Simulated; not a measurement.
# Au3Cd, a composed functional: a self-consistent calculation at fixed positions

Program: an electronic-structure code (development build), plane waves with its own PAW datasets. The cell is strained, with displaced atoms. It was generated, and needn't be a real material.

## Input

Lengths are in Å, energies in eV and positions fractional. Keys for the starting density, mixing and convergence are left out.

```yaml
crystal:
  lattice:
    - [4.077282, 0.005379, -0.01675]
    - [0.005379, 4.071537, 0.000524]
    - [-0.01684, 0.000527, 4.214187]
  atoms:
    - { symbol: Au, position: [0.043131, 0.542931, 0.488849] }
    - { symbol: Au, position: [0.536034, 0.003528, 0.482883] }
    - { symbol: Cd, position: [0.878283, 0.947363, 0.062196] }
    - { symbol: Au, position: [0.498554, 0.520911, 0.007526] }
kpoints:
  mp_grid: { grid: [3, 3, 3], shift: [0, 0, 0] }
magnetization:
  spin_polarized: false
scf:
  occupations: { method: fermi_dirac }
hamiltonian:
  pseudopotentials: { kind: paw }
  xc:
    exchange: pbe
    correlation: pbe
    exx: [{ coeff: 0.34, omega: 1.039 }, { coeff: 0.113 }]
basis:
  ecutwfc: 420
```

## Result

The hybrid ran on the mesh above. Its free energy and density were then corrected to a 5×5×4 mesh, by adding the change that a PBE run showed between the two meshes.

- Free energy: -47711.2779 eV per cell, -11927.8195 eV per atom (its zero depends on the PAW datasets)
- Valence electrons: 77
- k-points at the start of the run: 14
- Spin: not polarised

Electrons near each atom are the smooth valence density's integral over a sphere (radii in Å: Au 1.40, Cd 1.40). The spheres may overlap, only waves up to 11 Å⁻¹ are summed, and the values aren't ionic charges.

| Atom | Electrons |
|---|---|
| Au 1 | 17.97 |
| Au 2 | 18.13 |
| Cd 3 | 19.37 |
| Au 4 | 18.06 |

Long-wave Fourier components of the smooth valence density, as its integral over the cell times exp(-iG·r), in electrons:

| h k l | d, Å | Re | Im |
|---|---|---|---|
| 0 0 1 | 4.214 | 0.21 | -9.44 |
| 1 0 0 | 4.077 | -3.23 | 10.3 |
| 0 1 0 | 4.072 | 1.14 | 10.6 |
| 1 0 -1 | 2.942 | -6.19 | 11.6 |
| 0 1 1 | 2.929 | 1.73 | -2.02 |
| 0 1 -1 | 2.928 | -2.09 | 7.38 |
| 1 0 1 | 2.918 | 0.99 | 6.19 |
| 1 1 0 | 2.885 | -3.47 | 18.9 |
| 1 -1 0 | 2.877 | 0.68 | 9.40 |
| 1 1 -1 | 2.387 | 26.1 | 1.94 |
| 1 -1 -1 | 2.383 | 34.4 | 6.43 |
| 1 1 1 | 2.374 | 34.6 | 0.25 |
| 1 -1 1 | 2.370 | 38.3 | 1.09 |
| 0 0 2 | 2.107 | 29.8 | -4.92 |

This state isn't known to be the ground state.
